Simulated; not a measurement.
# O, HSE06: a self-consistent calculation at fixed positions

Program: an electronic-structure code (development build), plane waves with its own PAW datasets. The system is an isolated atom, molecule or cluster in a periodic box.

## Input

Lengths are in Å, energies in eV and positions fractional. Keys for the starting density, mixing and convergence are left out.

```yaml
crystal:
  lattice:
    - [9.55329, 0.0, 0.0]
    - [0.0, 9.628219, 0.0]
    - [0.0, 0.0, 10.174349]
  atoms:
    - { symbol: O, position: [0.5, 0.5, 0.5], spin: 2.0 }
kpoints:
  mp_grid: { grid: [1, 1, 1], shift: [0, 0, 0] }
magnetization:
  spin_polarized: true
scf:
  occupations: { method: fermi_dirac }
hamiltonian:
  pseudopotentials: { kind: paw }
  xc: hse06
basis:
  ecutwfc: 420
```

## Result

- Free energy: -561.9544 eV per cell, -561.9544 eV per atom (its zero depends on the PAW datasets)
- Energy extrapolated to zero smearing: -561.9544 eV per cell
- Valence electrons: 6
- k-points at the start of the run: 1
- Spin: collinear
- Total spin moment of the cell: about 2.0 μB

Electrons near each atom are the smooth valence density's integral over a sphere (radii in Å: O 0.95). The spheres may overlap, only waves up to 11 Å⁻¹ are summed, and the values aren't ionic charges. The spin moments are the program's own, from other spheres that don't overlap.

| Atom | Electrons | Spin moment, μB |
|---|---|---|
| O 1 | 5.04 | 2.00 |

Long-wave Fourier components of the smooth valence density, as its integral over the cell times exp(-iG·r), in electrons:

| h k l | d, Å | Re | Im |
|---|---|---|---|
| 0 0 1 | 10.174 | -5.77 | 0.00 |
| 0 1 0 | 9.628 | -5.80 | 0.00 |
| 1 0 0 | 9.553 | -5.79 | 0.00 |
| 0 1 1 | 6.993 | 5.58 | 0.00 |
| 0 1 -1 | 6.993 | 5.58 | 0.00 |
| 1 0 1 | 6.964 | 5.58 | 0.00 |
| 1 0 -1 | 6.964 | 5.58 | 0.00 |
| 1 1 0 | 6.782 | 5.60 | 0.00 |
| 1 -1 0 | 6.782 | 5.60 | 0.00 |
| 1 1 1 | 5.643 | -5.40 | 0.00 |
| 1 1 -1 | 5.643 | -5.40 | 0.00 |
| 1 -1 1 | 5.643 | -5.40 | 0.00 |
| 1 -1 -1 | 5.643 | -5.40 | 0.00 |
| 0 0 2 | 5.087 | 5.15 | 0.00 |

This state isn't known to be the ground state.
